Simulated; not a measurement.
# Zr4Te2, a composed functional: a self-consistent calculation at fixed positions

Program: an electronic-structure code (development build), plane waves with its own PAW datasets. The cell is a known structure type with other elements put in, at an estimated volume. It was generated, and needn't be a real material.

## Input

Lengths are in Å, energies in eV and positions fractional. Keys for the starting density, mixing and convergence are left out.

```yaml
crystal:
  lattice:
    - [0.0, 0.0, 4.063595]
    - [6.482595, -4.601206, 2.031798]
    - [4.136761, 4.601206, -2.031798]
  atoms:
    - { symbol: Zr, position: [0.2423, 0.84, 0.3246] }
    - { symbol: Zr, position: [0.7577, 0.16, 0.6754] }
    - { symbol: Zr, position: [0.0991, 0.5735, 0.7717] }
    - { symbol: Zr, position: [0.9009, 0.4265, 0.2283] }
    - { symbol: Te, position: [0.534, 0.847, 0.915] }
    - { symbol: Te, position: [0.466, 0.153, 0.085] }
kpoints:
  mp_grid: { grid: [5, 3, 3], shift: [0.5, 0.0, 0.0] }
magnetization:
  spin_polarized: false
scf:
  occupations: { method: fermi_dirac }
  lower_state_search: "off"
hamiltonian:
  pseudopotentials: { kind: paw }
  xc: { exchange: b88, correlation: lyp }
basis:
  ecutwfc: 420
```

## Result

- Free energy: -30777.9711 eV per cell, -5129.6619 eV per atom (its zero depends on the PAW datasets)
- Energy extrapolated to zero smearing: -30777.8360 eV per cell
- Valence electrons: 80
- k-points at the start of the run: 23
- Spin: not polarised

Electrons near each atom are the smooth valence density's integral over a sphere (radii in Å: Zr 1.40, Te 1.40). The spheres may overlap, only waves up to 11 Å⁻¹ are summed, and the values aren't ionic charges.

| Atom | Electrons |
|---|---|
| Zr 1 | 9.70 |
| Zr 2 | 9.70 |
| Zr 3 | 9.71 |
| Zr 4 | 9.71 |
| Te 5 | 14.18 |
| Te 6 | 14.18 |

Long-wave Fourier components of the smooth valence density, as the integral over the cell of the density times exp(-iG·r), in electrons:

| h k l | d, Å | Re | Im |
|---|---|---|---|
| 0 1 0 | 7.897 | 8.96 | 0.00 |
| 0 0 1 | 6.146 | 17.4 | 0.00 |
| 0 1 1 | 5.145 | 1.04 | 0.00 |
| 0 1 -1 | 4.601 | 11.1 | 0.00 |
| 0 2 0 | 3.949 | -5.25 | 0.00 |
| 1 0 -1 | 3.780 | -10.5 | 0.00 |
| 1 1 0 | 3.780 | -10.5 | 0.00 |
| 1 1 -1 | 3.717 | -9.16 | 0.00 |
| 1 0 0 | 3.717 | -9.15 | 0.00 |
| 0 2 1 | 3.510 | 9.25 | 0.00 |
| 1 2 0 | 3.167 | 13.7 | 0.00 |
| 1 -1 -1 | 3.167 | 13.7 | 0.00 |
| 0 2 -1 | 3.161 | -12.7 | 0.00 |
| 0 0 2 | 3.073 | -9.18 | 0.00 |

This state isn't known to be the ground state.
